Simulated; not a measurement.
# Au6Ge2Sr2, r2SCAN: a self-consistent calculation at fixed positions

Program: an electronic-structure code (development build), plane waves with its own PAW datasets. The cell is a slab in vacuum. It was generated, and needn't be a real material.

## Input

Lengths are in Å, energies in eV and positions fractional. Keys for the starting density, mixing and convergence are left out.

```yaml
crystal:
  lattice:
    - [5.480638, 0.0, 0.0]
    - [0.071201, -6.070114, 0.0]
    - [0.0, 0.0, 19.171847]
  atoms:
    - { symbol: Au, position: [0.476913, 0.978806, 0.282382] }
    - { symbol: Au, position: [0.489898, 0.986886, 0.122488] }
    - { symbol: Au, position: [0.488057, 0.486453, 0.120687] }
    - { symbol: Au, position: [0.468563, 0.480683, 0.28406] }
    - { symbol: Au, position: [0.796887, 0.737185, 0.201875] }
    - { symbol: Au, position: [0.182103, 0.243702, 0.042229] }
    - { symbol: Ge, position: [0.251659, 0.732672, 0.201427] }
    - { symbol: Ge, position: [0.729345, 0.250254, 0.043778] }
    - { symbol: Sr, position: [0.995806, 0.738505, 0.045235] }
    - { symbol: Sr, position: [0.987883, 0.236401, 0.201744] }
kpoints:
  mp_grid: { grid: [4, 3, 1], shift: [0.5, 0.0, 0.0] }
magnetization:
  spin_polarized: false
scf:
  occupations: { method: fermi_dirac }
  lower_state_search: "off"
hamiltonian:
  pseudopotentials: { kind: paw }
  xc: r2scan
basis:
  ecutwfc: 500
```

## Result

- Free energy: -94698.7110 eV per cell, -9469.8711 eV per atom (its zero depends on the PAW datasets)
- Energy extrapolated to zero smearing: -94698.6550 eV per cell
- Valence electrons: 162
- k-points at the start of the run: 6
- Spin: not polarised

Electrons near each atom are the smooth valence density's integral over a sphere (radii in Å: Au 1.40, Ge 1.40, Sr 1.40). The spheres may overlap, only waves up to 11 Å⁻¹ are summed, and the values aren't ionic charges.

| Atom | Electrons |
|---|---|
| Au 1 | 17.82 |
| Au 2 | 18.01 |
| Au 3 | 18.05 |
| Au 4 | 17.81 |
| Au 5 | 18.02 |
| Au 6 | 17.95 |
| Ge 7 | 13.32 |
| Ge 8 | 13.08 |
| Sr 9 | 7.98 |
| Sr 10 | 7.98 |

Long-wave Fourier components of the smooth valence density, as its integral over the cell times exp(-iG·r), in electrons:

| h k l | d, Å | Re | Im |
|---|---|---|---|
| 0 0 1 | 19.172 | 72.7 | -115 |
| 0 0 2 | 9.586 | -30.0 | -65.5 |
| 0 0 3 | 6.391 | -6.55 | -2.60 |
| 0 1 0 | 6.070 | -1.98 | -0.25 |
| 0 1 1 | 5.787 | 14.4 | -12.8 |
| 0 1 -1 | 5.787 | -15.4 | -16.4 |
| 1 0 0 | 5.480 | -40.1 | -6.32 |
| 1 0 1 | 5.269 | -5.04 | 36.9 |
| 1 0 -1 | 5.269 | 2.58 | -40.2 |
| 0 1 2 | 5.128 | 2.60 | -34.7 |
| 0 1 -2 | 5.128 | -0.10 | -36.2 |
| 0 0 4 | 4.793 | 17.6 | -24.1 |
| 1 0 2 | 4.758 | 28.4 | 5.66 |
| 1 0 -2 | 4.758 | 26.3 | -6.00 |

This state isn't known to be the ground state.
